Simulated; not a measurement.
# Sr2VO2Br2, RPBE +U: a self-consistent calculation at fixed positions

Program: an electronic-structure code (development build), plane waves with its own PAW datasets. The cell is a known structure type with other elements put in, at an estimated volume. It was generated, and needn't be a real material.

## Input

Lengths are in Å, energies in eV and positions fractional. Keys for the starting density, mixing and convergence are left out.

```yaml
crystal:
  lattice:
    - [0.0, 3.986682, 0.0]
    - [3.986682, 0.0, 0.0]
    - [1.993341, 1.993341, -8.558729]
  atoms:
    - { symbol: Sr, position: [0.395, 0.395, 0.21] }
    - { symbol: Sr, position: [0.605, 0.605, 0.79] }
    - { symbol: V, position: [0.0, 0.0, 0.0] }
    - { symbol: O, position: [0.5, 0.0, 0.0] }
    - { symbol: O, position: [0.0, 0.5, 0.0] }
    - { symbol: Br, position: [0.147, 0.147, 0.706] }
    - { symbol: Br, position: [0.853, 0.853, 0.294] }
kpoints:
  mp_grid: { grid: [5, 5, 2], shift: [0.5, 0.5, 0.0] }
magnetization:
  spin_polarized: true
scf:
  occupations: { method: fermi_dirac }
hamiltonian:
  pseudopotentials: { kind: paw }
  xc: rpbe
  hubbard:
    projectors: all-electron-ortho-atomic
    sites: [{ species: V, l: d, u: 3.65, j: 0.75 }]
    double_counting: amf
basis:
  ecutwfc: 420
```

## Result

- Free energy: -16745.5310 eV per cell, -2392.2187 eV per atom (its zero depends on the PAW datasets)
- Energy extrapolated to zero smearing: -16745.5086 eV per cell
- Valence electrons: 59
- k-points at the start of the run: 18
- Spin: collinear
- Total spin moment of the cell: about 0.9 μB

Electrons near each atom are the smooth valence density's integral over a sphere (radii in Å: Sr 1.40, V 1.40, O 0.95, Br 1.40). The spheres may overlap, only waves up to 11 Å⁻¹ are summed, and the values aren't ionic charges. The spin moments are the program's own, from other spheres that don't overlap.

| Atom | Electrons | Spin moment, μB |
|---|---|---|
| Sr 1 | 8.15 | 0.01 |
| Sr 2 | 8.15 | 0.01 |
| V 3 | 12.89 | 0.56 |
| O 4 | 5.74 | 0.03 |
| O 5 | 5.74 | 0.03 |
| Br 6 | 6.31 | 0.00 |
| Br 7 | 6.31 | 0.00 |

Eigenvalues of the Hubbard occupation matrices (spin up; spin down):

- V 3 3d: 0.07 0.15 0.21 0.87 0.96; 0.08 0.09 0.16 0.23 0.95

Long-wave Fourier components of the smooth valence density, as its integral over the cell times exp(-iG·r), in electrons:

| h k l | d, Å | Re | Im |
|---|---|---|---|
| 0 0 1 | 8.559 | 25.0 | 0.00 |
| 0 0 2 | 4.279 | 1.79 | 0.00 |
| 0 1 0 | 3.883 | 5.26 | 0.00 |
| 0 1 1 | 3.883 | 5.26 | 0.00 |
| 1 0 0 | 3.883 | 5.26 | 0.00 |
| 1 0 1 | 3.883 | 5.26 | 0.00 |
| 0 1 -1 | 3.268 | 6.64 | 0.00 |
| 1 0 -1 | 3.268 | 6.64 | 0.00 |
| 0 1 2 | 3.268 | 6.65 | 0.00 |
| 1 0 2 | 3.268 | 6.65 | 0.00 |
| 0 0 3 | 2.853 | 14.8 | 0.00 |
| 1 1 1 | 2.819 | 12.9 | 0.00 |
| 1 -1 0 | 2.819 | 12.9 | 0.00 |
| 1 1 0 | 2.678 | 0.03 | 0.00 |

This state isn't known to be the ground state.
